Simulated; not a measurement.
# Ho4Ir8, r2SCAN: a self-consistent calculation at fixed positions

Program: an electronic-structure code (development build), plane waves with its own PAW datasets. The cell matches entry 1523599 of the Crystallography Open Database, at 1.014 times its volume per atom.

## Input

Lengths are in Å, energies in eV and positions fractional. Keys for the starting density, mixing and convergence are left out.

```yaml
crystal:
  lattice:
    - [0.0, 3.76857124, 3.76857124]
    - [3.76857124, 0.0, 3.76857124]
    - [7.53714247, 7.53714247, 0.0]
  atoms:
    - { symbol: Ho, position: [0.0, 0.0, 0.0], spin: 4.0 }
    - { symbol: Ho, position: [0.0, 0.0, 0.5], spin: 4.0 }
    - { symbol: Ho, position: [0.25, 0.25, 0.125], spin: 4.0 }
    - { symbol: Ho, position: [0.25, 0.25, 0.625], spin: 4.0 }
    - { symbol: Ir, position: [0.625, 0.625, 0.3125], spin: 1.0 }
    - { symbol: Ir, position: [0.625, 0.625, 0.8125], spin: 1.0 }
    - { symbol: Ir, position: [0.125, 0.625, 0.3125], spin: 1.0 }
    - { symbol: Ir, position: [0.125, 0.625, 0.8125], spin: 1.0 }
    - { symbol: Ir, position: [0.625, 0.625, 0.0625], spin: 1.0 }
    - { symbol: Ir, position: [0.625, 0.625, 0.5625], spin: 1.0 }
    - { symbol: Ir, position: [0.625, 0.125, 0.3125], spin: 1.0 }
    - { symbol: Ir, position: [0.625, 0.125, 0.8125], spin: 1.0 }
kpoints:
  mp_grid: { grid: [4, 4, 2], shift: [0.0, 0.0, 0.5] }
magnetization:
  spin_polarized: true
scf:
  occupations: { method: fermi_dirac }
hamiltonian:
  pseudopotentials: { kind: paw }
  xc: r2scan
basis:
  ecutwfc: 500
```

## Result

- Free energy: -140928.3701 eV per cell, -11744.0308 eV per atom (its zero depends on the PAW datasets)
- Energy extrapolated to zero smearing: -140928.2340 eV per cell
- Valence electrons: 220
- k-points at the start of the run: 16 (the crystal's symmetry wasn't imposed)
- Spin: collinear

Electrons near each atom are the smooth valence density's integral over a sphere (radii in Å: Ho 1.40, Ir 1.40). The spheres may overlap, only waves up to 11 Å⁻¹ are summed, and the values aren't ionic charges. The spin moments are the program's own, from other spheres that don't overlap.

| Atom | Electrons | Spin moment, μB |
|---|---|---|
| Ho 1 | 18.85 | 3.97 |
| Ho 2 | 18.85 | 3.97 |
| Ho 3 | 18.85 | 3.97 |
| Ho 4 | 18.85 | 3.97 |
| Ir 5 | 16.19 | -0.03 |
| Ir 6 | 16.19 | -0.03 |
| Ir 7 | 16.19 | -0.03 |
| Ir 8 | 16.19 | -0.03 |
| Ir 9 | 16.19 | -0.01 |
| Ir 10 | 16.19 | -0.01 |
| Ir 11 | 16.19 | -0.03 |
| Ir 12 | 16.19 | -0.03 |

Long-wave Fourier components of the smooth valence density, as its integral over the cell times exp(-iG·r), in electrons:

| h k l | d, Å | Re | Im |
|---|---|---|---|
| 0 1 0 | 4.352 | -4.02 | 4.02 |
| 1 0 0 | 4.352 | -4.02 | 4.02 |
| 1 1 2 | 4.352 | -4.02 | -4.02 |
| 0 0 2 | 4.352 | -4.02 | 4.02 |
| 1 2 2 | 2.665 | 48.7 | 0.00 |
| 2 1 2 | 2.665 | 48.7 | 0.00 |
| 1 -1 0 | 2.665 | 48.7 | 0.00 |
| 0 1 -2 | 2.665 | 48.7 | 0.00 |
| 1 0 -2 | 2.665 | 48.7 | 0.00 |
| 1 1 4 | 2.665 | 48.7 | 0.00 |
| 2 2 2 | 2.272 | 41.3 | -41.3 |
| 1 2 0 | 2.272 | 41.3 | 41.3 |
| 2 1 0 | 2.272 | 41.3 | 41.3 |
| 0 2 2 | 2.272 | 41.3 | 41.3 |

This state isn't known to be the ground state. An open f shell has many self-consistent states, and a run often ends in a higher one.
